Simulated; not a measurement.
# Bi2O9SrTa2, r2SCAN: a self-consistent calculation at fixed positions

Program: an electronic-structure code (development build), plane waves with its own PAW datasets. The cell is strained, with displaced atoms. It was generated, and needn't be a real material.

## Input

Lengths are in Å, energies in eV and positions fractional. Keys for the starting density, mixing and convergence are left out.

```yaml
crystal:
  lattice:
    - [-1.9673102, 1.77908273, 12.49230749]
    - [1.86481151, -2.14733641, 12.53381651]
    - [1.97873612, 2.15876233, -12.54982607]
  atoms:
    - { symbol: Bi, position: [0.20242781, 0.20854969, 0.01088385] }
    - { symbol: Bi, position: [0.79386998, 0.80077763, 0.99892009] }
    - { symbol: O, position: [0.48327276, 0.51082233, 0.99281885] }
    - { symbol: O, position: [0.35507166, 0.35446232, 0.0162009] }
    - { symbol: O, position: [0.66939597, 0.65375392, 0.02174539] }
    - { symbol: Sr, position: [0.99822931, 0.02294249, 0.0251336] }
    - { symbol: O, position: [0.76958482, 0.24749686, 0.51314628] }
    - { symbol: O, position: [0.23152537, 0.73219977, 0.46569641] }
    - { symbol: O, position: [0.57940803, 0.07763525, 0.5017603] }
    - { symbol: O, position: [0.062009, 0.57424173, 0.48138462] }
    - { symbol: O, position: [0.42537114, 0.91308018, 0.49454448] }
    - { symbol: O, position: [0.9053135, 0.42024211, 0.48259509] }
    - { symbol: Ta, position: [0.4047195, 0.40106515, 0.97589492] }
    - { symbol: Ta, position: [0.62230993, 0.59649521, 0.04894721] }
kpoints:
  mp_grid: { grid: [5, 5, 6], shift: [0.0, 0.0, 0.0] }
magnetization:
  spin_polarized: false
scf:
  occupations: { method: fermi_dirac }
  lower_state_search: "off"
hamiltonian:
  pseudopotentials: { kind: paw }
  xc: r2scan
basis:
  ecutwfc: 500
```

## Result

- Free energy: -53393.2078 eV per cell, -3813.8006 eV per atom (its zero depends on the PAW datasets)
- Energy extrapolated to zero smearing: -53393.2075 eV per cell
- Valence electrons: 120
- k-points at the start of the run: 76
- Spin: not polarised

Electrons near each atom are the smooth valence density's integral over a sphere (radii in Å: Bi 1.40, O 0.95, Sr 1.40, Ta 1.40). The spheres may overlap, only waves up to 11 Å⁻¹ are summed, and the values aren't ionic charges.

| Atom | Electrons |
|---|---|
| Bi 1 | 12.52 |
| Bi 2 | 12.56 |
| O 3 | 5.79 |
| O 4 | 5.87 |
| O 5 | 5.96 |
| Sr 6 | 8.05 |
| O 7 | 5.71 |
| O 8 | 5.72 |
| O 9 | 5.89 |
| O 10 | 5.91 |
| O 11 | 5.90 |
| O 12 | 5.85 |
| Ta 13 | 12.57 |
| Ta 14 | 13.11 |

Long-wave Fourier components of the smooth valence density, as the integral over the cell of the density times exp(-iG·r), in electrons:

| h k l | d, Å | Re | Im |
|---|---|---|---|
| 1 1 -1 | 12.509 | 1.53 | -0.04 |
| 2 2 -2 | 6.254 | 4.36 | -0.07 |
| 3 3 -3 | 4.170 | -22.2 | 0.88 |
| 0 1 -1 | 3.906 | -15.3 | -2.24 |
| 1 0 0 | 3.871 | -10.8 | 2.22 |
| 1 0 -1 | 3.804 | -13.0 | 0.63 |
| 0 1 0 | 3.794 | -13.7 | -0.51 |
| 1 2 -2 | 3.601 | -5.70 | 1.43 |
| 2 1 -1 | 3.520 | -2.73 | -1.28 |
| 2 1 -2 | 3.501 | -5.00 | 0.59 |
| 1 2 -1 | 3.480 | -2.11 | -0.10 |
| 2 3 -3 | 3.139 | 26.6 | 3.11 |
| 4 4 -4 | 3.127 | -10.9 | -0.63 |
| 3 2 -3 | 3.060 | 26.5 | 1.96 |

This state isn't known to be the ground state.
